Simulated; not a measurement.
# Fe2N4C2, PBEsol with spin-orbit coupling: a self-consistent calculation at fixed positions

Program: an electronic-structure code (development build), plane waves with its own PAW datasets. The cell matches entry 7054164 of the Crystallography Open Database, at 0.980 times its volume per atom.

## Input

Lengths are in Å, energies in eV and positions fractional. Keys for the starting density, mixing and convergence are left out.

```yaml
crystal:
  lattice:
    - [1.623225, 2.811508, 0.0]
    - [-1.623225, 2.811508, 0.0]
    - [0.0, 0.0, 9.33624]
  atoms:
    - { symbol: Fe, position: [0.0, 0.0, 0.5], spin: 4, spin_axis: [1.0, 0.0, 0.0] }
    - { symbol: Fe, position: [0.0, 0.0, 0.0], spin: 4, spin_axis: [-0.5, 0.86602, 0.0] }
    - { symbol: "N", position: [0.6667, 0.6666, 0.3795] }
    - { symbol: "N", position: [0.3334, 0.3333, 0.8795] }
    - { symbol: "N", position: [0.6667, 0.6666, 0.1205] }
    - { symbol: "N", position: [0.3333, 0.3333, 0.6205] }
    - { symbol: C, position: [0.6667, 0.6666, 0.25] }
    - { symbol: C, position: [0.3334, 0.3333, 0.75] }
kpoints:
  mp_grid: { grid: [6, 6, 2], shift: [0.0, 0.0, 0.0] }
magnetization:
  noncollinear: true
  spin_orbit: true
scf:
  occupations: { method: fermi_dirac }
hamiltonian:
  pseudopotentials: { kind: paw_fr }
  xc: pbesol
basis:
  ecutwfc: 420
```

## Result

- Free energy: -10903.6775 eV per cell, -1362.9597 eV per atom (its zero depends on the PAW datasets)
- Energy extrapolated to zero smearing: -10903.6048 eV per cell
- Valence electrons: 60
- k-points at the start of the run: 72
- Spin: spinor wavefunctions
- Total spin moment of the cell: about (0.0, 0.0, 0.0) μB

Electrons near each atom are the smooth valence density's integral over a sphere (radii in Å: Fe 1.40, N 1.02, C 1.06). The spheres may overlap, only waves up to 11 Å⁻¹ are summed, and the values aren't ionic charges. The spin moments are the program's own, under a smooth weight round each atom that overlaps its neighbours', so an atom can show some of a neighbour's spin and they needn't add up to the total.

| Atom | Electrons | Spin moment (x, y, z), μB |
|---|---|---|
| Fe 1 | 15.40 | 2.77, -1.57, 0.00 |
| Fe 2 | 15.40 | -2.75, 1.61, 0.00 |
| N 3 | 5.39 | 0.18, -0.10, 0.00 |
| N 4 | 5.39 | -0.18, 0.11, 0.00 |
| N 5 | 5.39 | -0.18, 0.11, 0.00 |
| N 6 | 5.39 | 0.18, -0.10, 0.00 |
| C 7 | 5.37 | 0.00, 0.00, 0.00 |
| C 8 | 5.37 | 0.00, 0.00, 0.00 |

Long-wave Fourier components of the smooth valence density, as the integral over the cell of the density times exp(-iG·r), in electrons:

| h k l | d, Å | Re | Im |
|---|---|---|---|
| 0 0 2 | 4.668 | 22.1 | 0.00 |
| 0 1 0 | 2.812 | 13.4 | 0.00 |
| 1 0 0 | 2.812 | 13.4 | 0.00 |
| 1 1 0 | 2.812 | 13.4 | 0.00 |
| 0 1 1 | 2.692 | 10.7 | 0.00 |
| 0 1 -1 | 2.692 | -10.7 | 0.00 |
| 1 0 1 | 2.692 | 10.7 | 0.00 |
| 1 0 -1 | 2.692 | -10.7 | 0.00 |
| 1 1 1 | 2.692 | -10.7 | 0.00 |
| 1 1 -1 | 2.692 | 10.7 | 0.00 |
| 0 1 2 | 2.408 | 21.0 | 0.00 |
| 0 1 -2 | 2.408 | 21.0 | 0.00 |
| 1 0 2 | 2.408 | 21.0 | 0.00 |
| 1 0 -2 | 2.408 | 21.0 | 0.00 |

This state isn't known to be the ground state.
